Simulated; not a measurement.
# HfF5, PBE: a self-consistent calculation at fixed positions

Program: an electronic-structure code (development build), plane waves with its own PAW datasets. The system is an isolated atom, molecule or cluster in a periodic box.

## Input

Lengths are in Å, energies in eV and positions fractional. Keys for the starting density, mixing and convergence are left out.

```yaml
crystal:
  lattice:
    - [15.011047, 0.0, 0.0]
    - [0.0, 15.714292, 0.0]
    - [0.0, 0.0, 15.06183]
  atoms:
    - { symbol: Hf, position: [0.528927979, 0.500242219, 0.51357705] }
    - { symbol: F, position: [0.371104105, 0.507543135, 0.542900811] }
    - { symbol: F, position: [0.628895895, 0.532440523, 0.630147129] }
    - { symbol: F, position: [0.577854602, 0.459571216, 0.369852871] }
    - { symbol: F, position: [0.526991186, 0.645503513, 0.470189467] }
    - { symbol: F, position: [0.528286125, 0.354496487, 0.559586577] }
kpoints:
  mp_grid: { grid: [1, 1, 1], shift: [0.0, 0.0, 0.0] }
magnetization:
  spin_polarized: false
scf:
  occupations: { method: fermi_dirac, width: 0.0131 }
  lower_state_search: "off"
hamiltonian:
  pseudopotentials: { kind: paw }
  xc: pbe
total_charge: 1
basis:
  ecutwfc: 420
```

## Result

- Free energy: -19748.6695 eV per cell, -3291.4449 eV per atom (its zero depends on the PAW datasets)
- Energy extrapolated to zero smearing: -19748.6448 eV per cell
- Valence electrons: 60
- k-points at the start of the run: 1
- Spin: not polarised

Electrons near each atom are the smooth valence density's integral over a sphere (radii in Å: Hf 1.40, F 0.96). The spheres may overlap, only waves up to 11 Å⁻¹ are summed, and the values aren't ionic charges.

| Atom | Electrons |
|---|---|
| Hf 1 | 23.11 |
| F 2 | 6.40 |
| F 3 | 6.42 |
| F 4 | 6.42 |
| F 5 | 6.41 |
| F 6 | 6.41 |

Long-wave Fourier components of the smooth valence density, as its integral over the cell times exp(-iG·r), in electrons:

| h k l | d, Å | Re | Im |
|---|---|---|---|
| 0 1 0 | 15.714 | -53.4 | 0.03 |
| 0 0 1 | 15.062 | -53.8 | 5.18 |
| 1 0 0 | 15.011 | -53.4 | 10.1 |
| 0 1 1 | 10.874 | 48.3 | -5.10 |
| 0 1 -1 | 10.874 | 47.0 | 4.28 |
| 1 1 0 | 10.854 | 47.2 | -8.52 |
| 1 -1 0 | 10.854 | 47.0 | -9.12 |
| 1 0 1 | 10.632 | 47.8 | -10.9 |
| 1 0 -1 | 10.632 | 48.9 | -3.88 |
| 1 1 1 | 8.806 | -43.2 | 8.74 |
| 1 1 -1 | 8.806 | -42.0 | 4.11 |
| 1 -1 1 | 8.806 | -40.9 | 9.92 |
| 1 -1 -1 | 8.806 | -44.0 | 2.32 |
| 0 2 0 | 7.857 | 38.5 | -0.11 |

This state isn't known to be the ground state.
